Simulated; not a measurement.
# PbF8Cr6, PBE: a self-consistent calculation at fixed positions

Program: an electronic-structure code (development build), plane waves with its own PAW datasets. The cell is a known structure type with other elements put in, at an estimated volume. It was generated, and needn't be a real material.

## Input

Lengths are in Å, energies in eV and positions fractional. Keys for the starting density, mixing and convergence are left out.

```yaml
crystal:
  lattice:
    - [0.0, 4.451181, 4.451181]
    - [4.451181, 0.0, 4.451181]
    - [4.451181, 4.451181, 0.0]
  atoms:
    - { symbol: Pb, position: [0.0, 0.0, 0.0] }
    - { symbol: F, position: [0.748, 0.252, 0.252] }
    - { symbol: F, position: [0.252, 0.748, 0.252] }
    - { symbol: F, position: [0.252, 0.748, 0.748] }
    - { symbol: F, position: [0.748, 0.252, 0.748] }
    - { symbol: F, position: [0.252, 0.252, 0.748] }
    - { symbol: F, position: [0.748, 0.748, 0.252] }
    - { symbol: F, position: [0.25, 0.25, 0.25] }
    - { symbol: F, position: [0.75, 0.75, 0.75] }
    - { symbol: Cr, position: [0.5, 0.0, 0.0] }
    - { symbol: Cr, position: [0.5, 0.0, 0.5] }
    - { symbol: Cr, position: [0.0, 0.5, 0.5] }
    - { symbol: Cr, position: [0.0, 0.5, 0.0] }
    - { symbol: Cr, position: [0.5, 0.5, 0.0] }
    - { symbol: Cr, position: [0.0, 0.0, 0.5] }
kpoints:
  mp_grid: { grid: [4, 4, 4], shift: [0.0, 0.0, 0.0] }
magnetization:
  spin_polarized: false
scf:
  occupations: { method: cold, width: 0.0412 }
  lower_state_search: "off"
hamiltonian:
  pseudopotentials: { kind: paw }
  xc: pbe
basis:
  ecutwfc: 420
```

## Result

- Free energy: -38616.9443 eV per cell, -2574.4630 eV per atom (its zero depends on the PAW datasets)
- Energy extrapolated to zero smearing: -38616.9421 eV per cell
- Valence electrons: 154
- k-points at the start of the run: 8
- Spin: not polarised

Electrons near each atom are the smooth valence density's integral over a sphere (radii in Å: Pb 1.40, F 0.96, Cr 1.40). The spheres may overlap, only waves up to 11 Å⁻¹ are summed, and the values aren't ionic charges.

| Atom | Electrons |
|---|---|
| Pb 1 | 12.30 |
| F 2 | 6.74 |
| F 3 | 6.74 |
| F 4 | 6.74 |
| F 5 | 6.74 |
| F 6 | 6.74 |
| F 7 | 6.74 |
| F 8 | 6.73 |
| F 9 | 6.73 |
| Cr 10 | 13.16 |
| Cr 11 | 13.16 |
| Cr 12 | 13.16 |
| Cr 13 | 13.16 |
| Cr 14 | 13.16 |
| Cr 15 | 13.16 |

Long-wave Fourier components of the smooth valence density, as its integral over the cell times exp(-iG·r), in electrons:

| h k l | d, Å | Re | Im |
|---|---|---|---|
| 0 0 1 | 5.140 | 10.5 | 0.00 |
| 0 1 0 | 5.140 | 10.5 | 0.00 |
| 1 0 0 | 5.140 | 10.5 | 0.00 |
| 1 1 1 | 5.140 | 10.5 | 0.00 |
| 0 1 1 | 4.451 | -12.6 | 0.00 |
| 1 0 1 | 4.451 | -12.6 | 0.00 |
| 1 1 0 | 4.451 | -12.6 | 0.00 |
| 0 1 -1 | 3.147 | -11.5 | 0.00 |
| 1 0 -1 | 3.147 | -11.5 | 0.00 |
| 1 1 2 | 3.147 | -11.5 | 0.00 |
| 1 -1 0 | 3.147 | -11.5 | 0.00 |
| 1 2 1 | 3.147 | -11.5 | 0.00 |
| 2 1 1 | 3.147 | -11.5 | 0.00 |
| 0 1 2 | 2.684 | 6.62 | 0.00 |

This state isn't known to be the ground state.
